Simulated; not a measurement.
# PtCoF6, PBE: a self-consistent calculation at fixed positions

Program: an electronic-structure code (development build), plane waves with its own PAW datasets. The cell is strained, with displaced atoms. It was generated, and needn't be a real material.

## Input

Lengths are in Å, energies in eV and positions fractional. Keys for the starting density, mixing and convergence are left out.

```yaml
crystal:
  lattice:
    - [5.094899, -0.012113, -0.020116]
    - [-2.55794, 4.381194, 0.031964]
    - [-0.011527, -2.893467, 4.621718]
  atoms:
    - { symbol: Pt, position: [0.000405, 0.998508, 0.987107] }
    - { symbol: Co, position: [0.511168, 0.005342, 0.495416] }
    - { symbol: F, position: [0.231663, 0.86496, 0.746759] }
    - { symbol: F, position: [0.879132, 0.093903, 0.74287] }
    - { symbol: F, position: [0.642188, 0.510073, 0.740341] }
    - { symbol: F, position: [0.770473, 0.120001, 0.243751] }
    - { symbol: F, position: [0.125492, 0.871716, 0.246362] }
    - { symbol: F, position: [0.350875, 0.470035, 0.249864] }
kpoints:
  mp_grid: { grid: [4, 5, 4], shift: [0.5, 0.5, 0.0] }
magnetization:
  spin_polarized: false
scf:
  occupations: { method: fermi_dirac }
  lower_state_search: "off"
hamiltonian:
  pseudopotentials: { kind: paw }
  xc: pbe
basis:
  ecutwfc: 420
```

## Result

- Free energy: -22493.0173 eV per cell, -2811.6272 eV per atom (its zero depends on the PAW datasets)
- Energy extrapolated to zero smearing: -22492.9147 eV per cell
- Valence electrons: 77
- k-points at the start of the run: 40
- Spin: not polarised

Electrons near each atom are the smooth valence density's integral over a sphere (radii in Å: Pt 1.40, Co 1.39, F 0.96). The spheres may overlap, only waves up to 11 Å⁻¹ are summed, and the values aren't ionic charges.

| Atom | Electrons |
|---|---|
| Pt 1 | 17.99 |
| Co 2 | 16.53 |
| F 3 | 6.74 |
| F 4 | 6.81 |
| F 5 | 6.74 |
| F 6 | 6.74 |
| F 7 | 6.69 |
| F 8 | 6.75 |

Long-wave Fourier components of the smooth valence density, as the integral over the cell of the density times exp(-iG·r), in electrons:

| h k l | d, Å | Re | Im |
|---|---|---|---|
| 0 0 1 | 4.636 | -1.00 | 0.66 |
| 1 -1 0 | 4.220 | 1.36 | 0.24 |
| 1 0 0 | 4.188 | 2.02 | 0.63 |
| 0 1 -1 | 4.161 | 2.00 | -0.42 |
| 0 1 0 | 3.720 | 31.4 | 0.30 |
| 1 0 -1 | 3.717 | 31.8 | -2.41 |
| 1 -1 1 | 3.705 | 31.4 | 1.50 |
| 1 -1 -1 | 2.747 | 16.1 | -2.06 |
| 1 0 1 | 2.724 | 16.4 | -0.05 |
| 0 1 -2 | 2.709 | 16.6 | -2.76 |
| 2 -1 0 | 2.547 | 7.25 | -0.02 |
| 1 -2 1 | 2.536 | 7.46 | 2.77 |
| 1 1 -1 | 2.526 | 6.40 | -2.65 |
| 0 1 1 | 2.358 | -4.29 | 1.05 |

This state isn't known to be the ground state. Spin polarisation was switched off, and a magnetic state may lie much lower.
